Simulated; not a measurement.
# Ba2CaTeO5S, PBE: a self-consistent calculation at fixed positions

Program: an electronic-structure code (development build), plane waves with its own PAW datasets. The cell is a crystal's, with a point defect. It was generated, and needn't be a real material.

## Input

Lengths are in Å, energies in eV and positions fractional. Keys for the starting density, mixing and convergence are left out.

```yaml
crystal:
  lattice:
    - [-1.2e-05, 4.33866, 4.340226]
    - [4.35033, 0.005658, 4.334555]
    - [4.368083, 4.350742, -0.012095]
  atoms:
    - { symbol: Ba, position: [0.238676, 0.244133, 0.249202] }
    - { symbol: Ba, position: [0.695005, 0.783678, 0.779936] }
    - { symbol: Ca, position: [0.0059, 0.989711, 0.013097] }
    - { symbol: Te, position: [0.502147, 0.487031, 0.488194] }
    - { symbol: O, position: [0.744657, 0.267374, 0.27873] }
    - { symbol: O, position: [0.262928, 0.688031, 0.291351] }
    - { symbol: O, position: [0.257766, 0.755236, 0.722899] }
    - { symbol: S, position: [0.735473, 0.273874, 0.740957] }
    - { symbol: O, position: [0.230665, 0.227547, 0.770895] }
    - { symbol: O, position: [0.727152, 0.755959, 0.243327] }
kpoints:
  mp_grid: { grid: [4, 4, 4], shift: [0.0, 0.0, 0.0] }
magnetization:
  spin_polarized: false
scf:
  occupations: { method: fermi_dirac }
  lower_state_search: "off"
hamiltonian:
  pseudopotentials: { kind: paw }
  xc: pbe
basis:
  ecutwfc: 420
```

## Result

- Free energy: -24440.7515 eV per cell, -2444.0751 eV per atom (its zero depends on the PAW datasets)
- Energy extrapolated to zero smearing: -24440.7514 eV per cell
- Valence electrons: 82
- k-points at the start of the run: 36
- Spin: not polarised

Electrons near each atom are the smooth valence density's integral over a sphere (radii in Å: Ba 1.40, Ca 1.40, Te 1.40, O 0.95, S 1.32). The spheres may overlap, only waves up to 11 Å⁻¹ are summed, and the values aren't ionic charges.

| Atom | Electrons |
|---|---|
| Ba 1 | 7.36 |
| Ba 2 | 7.37 |
| Ca 3 | 9.01 |
| Te 4 | 14.84 |
| O 5 | 5.73 |
| O 6 | 5.71 |
| O 7 | 5.58 |
| S 8 | 5.82 |
| O 9 | 5.61 |
| O 10 | 5.61 |

Long-wave Fourier components of the smooth valence density, as its integral over the cell times exp(-iG·r), in electrons:

| h k l | d, Å | Re | Im |
|---|---|---|---|
| 0 0 1 | 5.037 | -6.16 | -2.37 |
| 1 0 0 | 5.018 | -7.93 | -1.48 |
| 1 1 1 | 5.018 | -7.44 | -2.91 |
| 0 1 0 | 5.010 | -5.33 | 0.07 |
| 0 1 1 | 4.359 | 17.6 | 4.86 |
| 1 1 0 | 4.343 | 16.9 | -1.82 |
| 1 0 1 | 4.342 | 19.7 | 0.48 |
| 1 0 -1 | 3.083 | 11.0 | 0.84 |
| 1 1 2 | 3.083 | 15.1 | 3.13 |
| 0 1 -1 | 3.073 | 15.8 | -2.71 |
| 1 2 1 | 3.071 | 10.8 | 2.92 |
| 1 -1 0 | 3.070 | 14.8 | 2.07 |
| 2 1 1 | 3.068 | 14.7 | -1.13 |
| 0 1 2 | 2.633 | -1.18 | -4.20 |

This state isn't known to be the ground state.
